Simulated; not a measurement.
# Si4Mg8, PBE: a self-consistent calculation at fixed positions

Program: an electronic-structure code (development build), plane waves with its own PAW datasets. The cell is strained, with displaced atoms. It was generated, and needn't be a real material.

## Input

Lengths are in Å, energies in eV and positions fractional. Keys for the starting density, mixing and convergence are left out.

```yaml
crystal:
  lattice:
    - [-3.204652, 3.172169, 6.282701]
    - [3.080027, -3.083311, 6.175959]
    - [3.12278, 3.108181, -0.008942]
  atoms:
    - { symbol: Si, position: [0.985655, 0.020822, 0.920057] }
    - { symbol: Si, position: [0.988575, 0.523457, 0.50253] }
    - { symbol: Si, position: [0.462782, 0.004069, 0.495155] }
    - { symbol: Si, position: [0.50469, 0.466768, 0.992213] }
    - { symbol: Mg, position: [0.109402, 0.140217, 0.575409] }
    - { symbol: Mg, position: [0.120632, 0.674104, 0.008418] }
    - { symbol: Mg, position: [0.606287, 0.107776, 0.970409] }
    - { symbol: Mg, position: [0.668672, 0.595675, 0.466054] }
    - { symbol: Mg, position: [0.363323, 0.403951, 0.49017] }
    - { symbol: Mg, position: [0.403846, 0.866212, 0.954198] }
    - { symbol: Mg, position: [0.888971, 0.356904, 0.972603] }
    - { symbol: Mg, position: [0.88647, 0.871197, 0.531356] }
kpoints:
  mp_grid: { grid: [3, 3, 4], shift: [0.0, 0.5, 0.5] }
magnetization:
  spin_polarized: false
scf:
  occupations: { method: fermi_dirac }
  lower_state_search: "off"
hamiltonian:
  pseudopotentials: { kind: paw }
  xc: pbe
basis:
  ecutwfc: 420
```

## Result

- Free energy: -17932.2643 eV per cell, -1494.3554 eV per atom (its zero depends on the PAW datasets)
- Energy extrapolated to zero smearing: -17932.2550 eV per cell
- Valence electrons: 96
- k-points at the start of the run: 18
- Spin: not polarised

Electrons near each atom are the smooth valence density's integral over a sphere (radii in Å: Si 1.40, Mg 1.40). The spheres may overlap, only waves up to 11 Å⁻¹ are summed, and the values aren't ionic charges.

| Atom | Electrons |
|---|---|
| Si 1 | 3.67 |
| Si 2 | 3.49 |
| Si 3 | 3.42 |
| Si 4 | 3.38 |
| Mg 5 | 9.29 |
| Mg 6 | 9.02 |
| Mg 7 | 9.05 |
| Mg 8 | 9.06 |
| Mg 9 | 9.04 |
| Mg 10 | 9.08 |
| Mg 11 | 9.12 |
| Mg 12 | 9.17 |

Long-wave Fourier components of the smooth valence density, as its integral over the cell times exp(-iG·r), in electrons:

| h k l | d, Å | Re | Im |
|---|---|---|---|
| 1 0 0 | 7.306 | 2.52 | 1.16 |
| 0 1 0 | 7.142 | 0.50 | 0.87 |
| 1 1 0 | 6.228 | 0.24 | -0.52 |
| 1 -1 0 | 4.433 | -0.42 | -1.21 |
| 0 0 1 | 4.406 | 0.34 | 9.29 |
| 2 1 0 | 3.795 | 7.49 | -3.82 |
| 1 0 -1 | 3.783 | -4.66 | -4.57 |
| 1 0 1 | 3.763 | -1.77 | 3.02 |
| 0 1 1 | 3.752 | 8.45 | 8.56 |
| 0 1 -1 | 3.747 | 2.28 | -7.15 |
| 1 2 0 | 3.726 | -7.81 | 2.25 |
| 2 0 0 | 3.653 | 10.9 | 2.11 |
| 1 1 -1 | 3.604 | 2.62 | -0.99 |
| 1 1 1 | 3.590 | 9.24 | 0.03 |

This state isn't known to be the ground state.
